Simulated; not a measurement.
# In, r2SCAN: a self-consistent calculation at fixed positions

Program: an electronic-structure code (development build), plane waves with its own PAW datasets. The system is an isolated atom, molecule or cluster in a periodic box.

## Input

Lengths are in Å, energies in eV and positions fractional. Keys for the starting density, mixing and convergence are left out.

```yaml
crystal:
  lattice:
    - [10.030297, 0.0, 0.0]
    - [0.0, 8.614369, 0.0]
    - [0.0, 0.0, 9.605698]
  atoms:
    - { symbol: In, position: [0.203578, 0.83597, 0.169674] }
kpoints:
  mp_grid: { grid: [1, 1, 1], shift: [0.0, 0.0, 0.0] }
magnetization:
  spin_polarized: false
scf:
  occupations: { method: fermi_dirac }
  lower_state_search: "off"
hamiltonian:
  pseudopotentials: { kind: paw }
  xc: r2scan
basis:
  ecutwfc: 500
```

## Result

- Free energy: -5609.1772 eV per cell, -5609.1772 eV per atom (its zero depends on the PAW datasets)
- Energy extrapolated to zero smearing: -5609.0449 eV per cell
- Valence electrons: 13
- k-points at the start of the run: 1
- Spin: not polarised

Electrons near each atom are the smooth valence density's integral over a sphere (radii in Å: In 1.40). The spheres may overlap, only waves up to 11 Å⁻¹ are summed, and the values aren't ionic charges.

| Atom | Electrons |
|---|---|
| In 1 | 11.23 |

Long-wave Fourier components of the smooth valence density, as its integral over the cell times exp(-iG·r), in electrons:

| h k l | d, Å | Re | Im |
|---|---|---|---|
| 1 0 0 | 10.030 | 3.50 | -11.6 |
| 0 0 1 | 9.606 | 5.85 | -10.6 |
| 0 1 0 | 8.614 | 6.16 | 10.3 |
| 1 0 1 | 6.938 | -7.97 | -8.14 |
| 1 0 -1 | 6.938 | 11.1 | -2.41 |
| 1 1 0 | 6.535 | 10.9 | -2.77 |
| 1 -1 0 | 6.535 | -7.59 | -8.33 |
| 0 1 1 | 6.413 | 11.2 | -0.40 |
| 0 1 -1 | 6.413 | -5.63 | 9.71 |
| 1 1 1 | 5.403 | 2.69 | -10.3 |
| 1 1 -1 | 5.403 | 7.26 | 7.74 |
| 1 -1 1 | 5.403 | -10.3 | 2.46 |
| 1 -1 -1 | 5.403 | 3.41 | -10.1 |
| 2 0 0 | 5.015 | -8.55 | -5.65 |

This state isn't known to be the ground state.
